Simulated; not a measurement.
# Ba3P3Sr3, HSE06: a self-consistent calculation at fixed positions

Program: an electronic-structure code (development build), plane waves with its own PAW datasets. The cell is a known structure type with other elements put in, at an estimated volume. It was generated, and needn't be a real material.

## Input

Lengths are in Å, energies in eV and positions fractional. Keys for the starting density, mixing and convergence are left out.

```yaml
crystal:
  lattice:
    - [4.183181, 7.245481, 0.0]
    - [-4.183181, 7.245481, 0.0]
    - [0.0, 0.0, 4.927092]
  atoms:
    - { symbol: Ba, position: [0.58525, 0.41475, 0.5] }
    - { symbol: Ba, position: [0.41475, 0.0, 0.5] }
    - { symbol: Ba, position: [0.0, 0.58525, 0.5] }
    - { symbol: P, position: [0.33333, 0.33334, 0.0] }
    - { symbol: P, position: [0.66667, 0.66666, 0.0] }
    - { symbol: Sr, position: [0.238, 0.762, 0.0] }
    - { symbol: Sr, position: [0.762, 0.0, 0.0] }
    - { symbol: Sr, position: [0.0, 0.238, 0.0] }
    - { symbol: P, position: [0.0, 0.0, 0.5] }
kpoints:
  mp_grid: { grid: [2, 2, 2], shift: [0, 0, 0] }
magnetization:
  spin_polarized: false
scf:
  occupations: { method: fermi_dirac, width: 0.0282 }
hamiltonian:
  pseudopotentials: { kind: paw }
  xc: hse06
basis:
  ecutwfc: 420
```

## Result

The hybrid ran on the mesh above. Its free energy and density were then corrected to a 3×3×4 mesh, by adding the change that a PBE run showed between the two meshes.

- Free energy: -30777.9465 eV per cell, -3419.7718 eV per atom (its zero depends on the PAW datasets)
- Valence electrons: 75
- k-points at the start of the run: 4
- Spin: not polarised

Electrons near each atom are the smooth valence density's integral over a sphere (radii in Å: Ba 1.40, P 1.39, Sr 1.40). The spheres may overlap, only waves up to 11 Å⁻¹ are summed, and the values aren't ionic charges.

| Atom | Electrons |
|---|---|
| Ba 1 | 7.37 |
| Ba 2 | 7.37 |
| Ba 3 | 7.37 |
| P 4 | 4.29 |
| P 5 | 4.29 |
| Sr 6 | 8.07 |
| Sr 7 | 8.07 |
| Sr 8 | 8.07 |
| P 9 | 4.37 |

Long-wave Fourier components of the smooth valence density, as its integral over the cell times exp(-iG·r), in electrons:

| h k l | d, Å | Re | Im |
|---|---|---|---|
| 0 1 0 | 7.245 | 3.83 | 0.00 |
| 1 0 0 | 7.245 | 3.83 | 0.00 |
| 1 1 0 | 7.245 | 3.83 | 0.00 |
| 0 0 1 | 4.927 | 5.71 | 0.00 |
| 1 2 0 | 4.183 | -2.45 | 1.37 |
| 1 -1 0 | 4.183 | -2.45 | 1.37 |
| 2 1 0 | 4.183 | -2.45 | -1.37 |
| 0 1 1 | 4.074 | 4.74 | 0.00 |
| 0 1 -1 | 4.074 | 4.74 | 0.00 |
| 1 0 1 | 4.074 | 4.74 | 0.00 |
| 1 0 -1 | 4.074 | 4.74 | 0.00 |
| 1 1 1 | 4.074 | 4.74 | 0.00 |
| 1 1 -1 | 4.074 | 4.74 | 0.00 |
| 0 2 0 | 3.623 | 3.51 | 0.00 |

This state isn't known to be the ground state.
